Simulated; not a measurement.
# Fe2Cr4O8, r2SCAN: a self-consistent calculation at fixed positions

Program: an electronic-structure code (development build), plane waves with its own PAW datasets. The cell is a known structure type with other elements put in, at an estimated volume. It was generated, and needn't be a real material.

## Input

Lengths are in Å, energies in eV and positions fractional. Keys for the starting density, mixing and convergence are left out.

```yaml
crystal:
  lattice:
    - [0.0, 4.16207901, 4.16207901]
    - [4.16207901, 0.0, 4.16207901]
    - [4.16207901, 4.16207901, 0.0]
  atoms:
    - { symbol: Fe, position: [0.125, 0.125, 0.125] }
    - { symbol: Fe, position: [0.875, 0.875, 0.875] }
    - { symbol: Cr, position: [0.5, 0.5, 0.5] }
    - { symbol: Cr, position: [0.0, 0.5, 0.5] }
    - { symbol: Cr, position: [0.5, 0.5, 0.0] }
    - { symbol: Cr, position: [0.5, 0.0, 0.5] }
    - { symbol: O, position: [0.2615, 0.2615, 0.2615] }
    - { symbol: O, position: [0.2845, 0.7385, 0.7385] }
    - { symbol: O, position: [0.2615, 0.2615, 0.7155] }
    - { symbol: O, position: [0.7385, 0.2845, 0.7385] }
    - { symbol: O, position: [0.7155, 0.2615, 0.2615] }
    - { symbol: O, position: [0.7385, 0.7385, 0.7385] }
    - { symbol: O, position: [0.2615, 0.7155, 0.2615] }
    - { symbol: O, position: [0.7385, 0.7385, 0.2845] }
kpoints:
  mp_grid: { grid: [4, 4, 4], shift: [0.0, 0.0, 0.0] }
magnetization:
  spin_polarized: false
scf:
  occupations: { method: fermi_dirac }
  lower_state_search: "off"
hamiltonian:
  pseudopotentials: { kind: paw }
  xc: r2scan
basis:
  ecutwfc: 500
```

## Result

- Free energy: -27048.1082 eV per cell, -1932.0077 eV per atom (its zero depends on the PAW datasets)
- Energy extrapolated to zero smearing: -27047.7717 eV per cell
- Valence electrons: 136
- k-points at the start of the run: 8
- Spin: not polarised

Electrons near each atom are the smooth valence density's integral over a sphere (radii in Å: Fe 1.40, Cr 1.40, O 0.95). The spheres may overlap, only waves up to 11 Å⁻¹ are summed, and the values aren't ionic charges.

| Atom | Electrons |
|---|---|
| Fe 1 | 15.86 |
| Fe 2 | 15.86 |
| Cr 3 | 14.14 |
| Cr 4 | 14.14 |
| Cr 5 | 14.14 |
| Cr 6 | 14.14 |
| O 7 | 5.76 |
| O 8 | 5.76 |
| O 9 | 5.76 |
| O 10 | 5.76 |
| O 11 | 5.76 |
| O 12 | 5.76 |
| O 13 | 5.76 |
| O 14 | 5.76 |

Long-wave Fourier components of the smooth valence density, as its integral over the cell times exp(-iG·r), in electrons:

| h k l | d, Å | Re | Im |
|---|---|---|---|
| 0 0 1 | 4.806 | -8.48 | 0.00 |
| 0 1 0 | 4.806 | -8.48 | 0.00 |
| 1 0 0 | 4.806 | -8.48 | 0.00 |
| 1 1 1 | 4.806 | 8.48 | 0.00 |
| 0 1 -1 | 2.943 | 23.2 | 0.00 |
| 1 0 -1 | 2.943 | 23.2 | 0.00 |
| 1 1 2 | 2.943 | -23.2 | 0.00 |
| 1 2 1 | 2.943 | -23.2 | 0.00 |
| 1 -1 0 | 2.943 | 23.2 | 0.00 |
| 2 1 1 | 2.943 | -23.2 | 0.00 |
| 0 1 2 | 2.510 | -29.7 | 0.00 |
| 0 2 1 | 2.510 | -29.7 | 0.00 |
| 1 0 2 | 2.510 | -29.7 | 0.00 |
| 1 1 -1 | 2.510 | 29.7 | 0.00 |

This state isn't known to be the ground state.
